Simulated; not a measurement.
# As2K2H4O8, a composed functional: a self-consistent calculation at fixed positions

Program: an electronic-structure code (development build), plane waves with its own PAW datasets. The cell is a known structure type with other elements put in, at an estimated volume. It was generated, and needn't be a real material.

## Input

Lengths are in Å, energies in eV and positions fractional. Keys for the starting density, mixing and convergence are left out.

```yaml
crystal:
  lattice:
    - [0.0, 5.412811, 3.836695]
    - [0.0, -5.412811, 3.836695]
    - [5.614152, 0.0, -3.836695]
  atoms:
    - { symbol: As, position: [0.0, 0.0, 0.0] }
    - { symbol: As, position: [0.75, 0.25, 0.5] }
    - { symbol: K, position: [0.4877, 0.4877, 0.0] }
    - { symbol: K, position: [0.2377, 0.7377, 0.5] }
    - { symbol: H, position: [0.0057, 0.6463, 0.9194] }
    - { symbol: H, position: [0.7269, 0.0863, 0.0806] }
    - { symbol: H, position: [0.8363, 0.9769, 0.5806] }
    - { symbol: H, position: [0.3963, 0.2557, 0.4194] }
    - { symbol: O, position: [0.2167, 0.2729, 0.2388] }
    - { symbol: O, position: [0.0341, 0.9779, 0.7612] }
    - { symbol: O, position: [0.7279, 0.2841, 0.2612] }
    - { symbol: O, position: [0.0229, 0.4667, 0.7388] }
    - { symbol: O, position: [0.0244, 0.7852, 0.0554] }
    - { symbol: O, position: [0.7298, 0.969, 0.9446] }
    - { symbol: O, position: [0.719, 0.9798, 0.4446] }
    - { symbol: O, position: [0.5352, 0.2744, 0.5554] }
kpoints:
  mp_grid: { grid: [4, 4, 3], shift: [0.5, 0.5, 0.0] }
magnetization:
  spin_polarized: false
scf:
  occupations: { method: fermi_dirac, width: 0.0159 }
  lower_state_search: "off"
hamiltonian:
  pseudopotentials: { kind: paw }
  xc: { exchange: { pbe: 0.72, rpbe: 0.28 }, correlation: lyp }
basis:
  ecutwfc: 420
```

## Result

- Free energy: -17409.0531 eV per cell, -1088.0658 eV per atom (its zero depends on the PAW datasets)
- Energy extrapolated to zero smearing: -17409.0531 eV per cell
- Valence electrons: 100
- k-points at the start of the run: 16
- Spin: not polarised

Electrons near each atom are the smooth valence density's integral over a sphere (radii in Å: As 1.40, K 1.40, H 0.66, O 0.95). The spheres may overlap, only waves up to 11 Å⁻¹ are summed, and the values aren't ionic charges.

| Atom | Electrons |
|---|---|
| As 1 | 17.34 |
| As 2 | 17.34 |
| K 3 | 7.78 |
| K 4 | 7.78 |
| H 5 | 0.99 |
| H 6 | 0.99 |
| H 7 | 0.99 |
| H 8 | 0.99 |
| O 9 | 5.79 |
| O 10 | 5.79 |
| O 11 | 5.79 |
| O 12 | 5.79 |
| O 13 | 6.02 |
| O 14 | 6.02 |
| O 15 | 6.02 |
| O 16 | 6.02 |

Long-wave Fourier components of the smooth valence density, as its integral over the cell times exp(-iG·r), in electrons:

| h k l | d, Å | Re | Im |
|---|---|---|---|
| 0 1 0 | 5.468 | 15.2 | -16.3 |
| 0 1 -1 | 5.468 | 16.3 | 15.2 |
| 1 0 0 | 5.468 | 16.3 | 15.2 |
| 1 0 -1 | 5.468 | 15.2 | -16.3 |
| 1 -1 1 | 3.897 | 36.0 | 0.00 |
| 1 -1 -1 | 3.897 | 36.0 | 0.00 |
| 0 1 1 | 3.212 | 0.62 | 15.1 |
| 0 1 -2 | 3.212 | 15.1 | -0.62 |
| 1 0 1 | 3.212 | 15.1 | -0.62 |
| 1 0 -2 | 3.212 | 0.62 | 15.1 |
| 1 1 0 | 3.168 | 30.7 | 19.7 |
| 1 1 -2 | 3.168 | 30.7 | 19.7 |
| 1 -2 0 | 3.136 | 15.3 | 0.69 |
| 1 -2 1 | 3.136 | -0.69 | 15.3 |

This state isn't known to be the ground state.
